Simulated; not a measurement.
# Ge11Pt3, PBE: a self-consistent calculation at fixed positions

Program: an electronic-structure code (development build), plane waves with its own PAW datasets. The cell is a known structure type with other elements put in, then strained and with its atoms displaced. It was generated, and needn't be a real material.

## Input

Lengths are in Å, energies in eV and positions fractional. Keys for the starting density, mixing and convergence are left out.

```yaml
crystal:
  lattice:
    - [6.631654, 3.830204, 0.046108]
    - [6.648742, -3.859604, 0.032983]
    - [3.223202, -0.017276, -5.795003]
  atoms:
    - { symbol: Ge, position: [0.731494, 0.242667, 0.522435] }
    - { symbol: Ge, position: [0.235332, 0.722411, 0.531183] }
    - { symbol: Ge, position: [0.394351, 0.945561, 0.278351] }
    - { symbol: Ge, position: [0.94213, 0.383629, 0.295259] }
    - { symbol: Pt, position: [0.71434, 0.707923, 0.029428] }
    - { symbol: Ge, position: [0.197974, 0.18904, 0.039275] }
    - { symbol: Ge, position: [0.646536, 0.195255, 0.257506] }
    - { symbol: Ge, position: [0.187304, 0.64531, 0.266943] }
    - { symbol: Pt, position: [0.401388, 0.421774, 0.800563] }
    - { symbol: Pt, position: [0.983545, 0.005593, 8.3e-05] }
    - { symbol: Ge, position: [0.383288, 0.096853, 0.505711] }
    - { symbol: Ge, position: [0.078733, 0.38413, 0.510213] }
    - { symbol: Ge, position: [0.511579, 0.509676, 0.049146] }
    - { symbol: Ge, position: [0.915871, 0.918179, 0.715597] }
kpoints:
  mp_grid: { grid: [3, 3, 3], shift: [0.5, 0.5, 0.0] }
magnetization:
  spin_polarized: false
scf:
  occupations: { method: fermi_dirac }
  lower_state_search: "off"
hamiltonian:
  pseudopotentials: { kind: paw }
  xc: pbe
basis:
  ecutwfc: 420
```

## Result

- Free energy: -84804.8972 eV per cell, -6057.4927 eV per atom (its zero depends on the PAW datasets)
- Energy extrapolated to zero smearing: -84804.7819 eV per cell
- Valence electrons: 208
- k-points at the start of the run: 14
- Spin: not polarised

Electrons near each atom are the smooth valence density's integral over a sphere (radii in Å: Ge 1.40, Pt 1.40). The spheres may overlap, only waves up to 11 Å⁻¹ are summed, and the values aren't ionic charges.

| Atom | Electrons |
|---|---|
| Ge 1 | 13.51 |
| Ge 2 | 13.46 |
| Ge 3 | 13.43 |
| Ge 4 | 13.71 |
| Pt 5 | 16.92 |
| Ge 6 | 13.16 |
| Ge 7 | 13.48 |
| Ge 8 | 13.34 |
| Pt 9 | 17.02 |
| Pt 10 | 16.82 |
| Ge 11 | 13.31 |
| Ge 12 | 13.46 |
| Ge 13 | 13.34 |
| Ge 14 | 13.27 |

Long-wave Fourier components of the smooth valence density, as its integral over the cell times exp(-iG·r), in electrons:

| h k l | d, Å | Re | Im |
|---|---|---|---|
| 0 1 0 | 6.423 | -0.83 | -19.4 |
| 1 0 0 | 6.410 | 2.19 | -16.1 |
| 1 1 0 | 5.822 | 18.2 | 9.17 |
| 0 0 1 | 5.814 | 0.12 | -26.2 |
| 1 1 1 | 5.710 | -20.2 | 4.74 |
| 0 1 1 | 5.034 | -4.98 | 17.3 |
| 1 0 1 | 5.008 | -5.87 | 19.5 |
| 1 -1 0 | 3.845 | 2.24 | 2.19 |
| 1 0 -1 | 3.836 | -3.69 | 10.9 |
| 0 1 -1 | 3.830 | 3.49 | 13.1 |
| 1 2 1 | 3.781 | 6.11 | -13.1 |
| 2 1 1 | 3.765 | 4.97 | -8.15 |
| 1 2 0 | 3.468 | -9.06 | 5.25 |
| 2 1 0 | 3.462 | -1.97 | 7.47 |

This state isn't known to be the ground state.
